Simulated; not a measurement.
# Pt2Sb2Mn2, r2SCAN: a self-consistent calculation at fixed positions

Program: an electronic-structure code (development build), plane waves with its own PAW datasets. The cell is strained, with displaced atoms. It was generated, and needn't be a real material.

## Input

Lengths are in Å, energies in eV and positions fractional. Keys for the starting density, mixing and convergence are left out.

```yaml
crystal:
  lattice:
    - [-3.220463, -0.026003, 3.214418]
    - [3.223213, 0.004433, 3.217168]
    - [0.030436, 6.318056, -0.02157]
  atoms:
    - { symbol: Pt, position: [0.013027, 0.564735, 0.207353] }
    - { symbol: Pt, position: [0.488097, 0.037941, 0.736271] }
    - { symbol: Sb, position: [0.015458, 0.039983, 0.998627] }
    - { symbol: Sb, position: [0.587333, 0.481213, 0.524659] }
    - { symbol: Mn, position: [0.003334, 0.9866, 0.493924] }
    - { symbol: Mn, position: [0.528227, 0.516665, 0.021953] }
kpoints:
  mp_grid: { grid: [4, 4, 3], shift: [0.5, 0.5, 0.5] }
magnetization:
  spin_polarized: false
scf:
  occupations: { method: fermi_dirac }
  lower_state_search: "off"
hamiltonian:
  pseudopotentials: { kind: paw }
  xc: r2scan
basis:
  ecutwfc: 500
```

## Result

- Free energy: -45875.3484 eV per cell, -7645.8914 eV per atom (its zero depends on the PAW datasets)
- Energy extrapolated to zero smearing: -45875.1545 eV per cell
- Valence electrons: 96
- k-points at the start of the run: 24
- Spin: not polarised

Electrons near each atom are the smooth valence density's integral over a sphere (radii in Å: Pt 1.40, Sb 1.40, Mn 1.40). The spheres may overlap, only waves up to 11 Å⁻¹ are summed, and the values aren't ionic charges.

| Atom | Electrons |
|---|---|
| Pt 1 | 17.12 |
| Pt 2 | 17.09 |
| Sb 3 | 13.12 |
| Sb 4 | 13.10 |
| Mn 5 | 14.09 |
| Mn 6 | 14.16 |

Long-wave Fourier components of the smooth valence density, as its integral over the cell times exp(-iG·r), in electrons:

| h k l | d, Å | Re | Im |
|---|---|---|---|
| 0 0 1 | 6.318 | 2.88 | 0.25 |
| 0 1 0 | 4.554 | 0.51 | 0.44 |
| 1 0 0 | 4.550 | 1.81 | 4.60 |
| 1 0 -1 | 3.712 | 1.15 | 21.0 |
| 0 1 1 | 3.698 | 1.25 | 23.9 |
| 0 1 -1 | 3.691 | -15.4 | -22.9 |
| 1 0 1 | 3.672 | -0.07 | -29.3 |
| 1 -1 0 | 3.222 | 16.1 | -13.5 |
| 1 1 0 | 3.216 | 16.8 | -2.04 |
| 0 0 2 | 3.159 | 17.9 | -12.5 |
| 1 -1 -1 | 2.881 | -0.69 | 7.23 |
| 1 1 -1 | 2.874 | -4.86 | 0.17 |
| 1 -1 1 | 2.859 | 0.60 | 5.15 |
| 1 1 1 | 2.858 | 1.55 | -3.52 |

This state isn't known to be the ground state.
